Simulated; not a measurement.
# Fe2Sb2, LDA: a self-consistent calculation at fixed positions

Program: an electronic-structure code (development build), plane waves with its own PAW datasets. The cell is a known structure type with other elements put in, at an estimated volume. It was generated, and needn't be a real material.

## Input

Lengths are in Å, energies in eV and positions fractional. Keys for the starting density, mixing and convergence are left out.

```yaml
crystal:
  lattice:
    - [4.35788154, 0.0, 0.0]
    - [0.0, 4.35788154, 0.0]
    - [0.0, 0.0, 4.35788154]
  atoms:
    - { symbol: Fe, position: [0.0, 0.0, 0.0], spin: 2.26, spin_axis: [0.2301, 0.77305, -0.59114] }
    - { symbol: Fe, position: [0.0, 0.5, 0.5], spin: 2.26, spin_axis: [0.64039, -0.76163, 0.09908] }
    - { symbol: Sb, position: [0.5, 0.0, 0.5] }
    - { symbol: Sb, position: [0.5, 0.5, 0.0] }
kpoints:
  mp_grid: { grid: [4, 4, 4], shift: [0.0, 0.0, 0.0] }
magnetization:
  noncollinear: true
  spin_orbit: false
scf:
  occupations: { method: fermi_dirac, width: 0.04 }
hamiltonian:
  pseudopotentials: { kind: paw }
  xc: lda
basis:
  ecutwfc: 420
```

## Result

The moments were held by a constraint that the input above leaves out: spin_locking {"lock_directions": true}.

- Free energy: -21507.8743 eV per cell, -5376.9686 eV per atom (its zero depends on the PAW datasets)
- Energy extrapolated to zero smearing: -21507.8492 eV per cell
- Valence electrons: 62
- k-points at the start of the run: 18
- Spin: spinor wavefunctions
- Total spin moment of the cell: about (2.4, 0.0, -1.4) μB

Electrons near each atom are the smooth valence density's integral over a sphere (radii in Å: Fe 1.40, Sb 1.40). The spheres may overlap, only waves up to 11 Å⁻¹ are summed, and the values aren't ionic charges. The spin moments are the program's own, under a smooth weight round each atom that overlaps its neighbours', so an atom can show some of a neighbour's spin and they needn't add up to the total.

| Atom | Electrons | Spin moment (x, y, z), μB |
|---|---|---|
| Fe 1 | 15.11 | 0.61, 2.00, -1.54 |
| Fe 2 | 15.11 | 1.67, -1.97, 0.25 |
| Sb 3 | 13.07 | 0.00, 0.00, 0.00 |
| Sb 4 | 13.07 | 0.00, 0.00, 0.00 |

Long-wave Fourier components of the smooth valence density, as its integral over the cell times exp(-iG·r), in electrons:

| h k l | d, Å | Re | Im |
|---|---|---|---|
| 1 0 0 | 4.358 | 4.22 | 0.00 |
| 0 1 1 | 3.082 | 5.01 | 0.00 |
| 0 1 -1 | 3.082 | 5.01 | 0.00 |
| 1 1 1 | 2.516 | 35.4 | 0.00 |
| 1 1 -1 | 2.516 | 35.4 | 0.00 |
| 1 -1 1 | 2.516 | 35.4 | 0.00 |
| 1 -1 -1 | 2.516 | 35.4 | 0.00 |
| 0 0 2 | 2.179 | 31.1 | 0.00 |
| 0 2 0 | 2.179 | 31.1 | 0.00 |
| 2 0 0 | 2.179 | 31.0 | 0.00 |
| 1 0 2 | 1.949 | 5.11 | 0.00 |
| 1 0 -2 | 1.949 | 5.11 | 0.00 |
| 1 2 0 | 1.949 | 5.11 | 0.00 |
| 1 -2 0 | 1.949 | 5.11 | 0.00 |
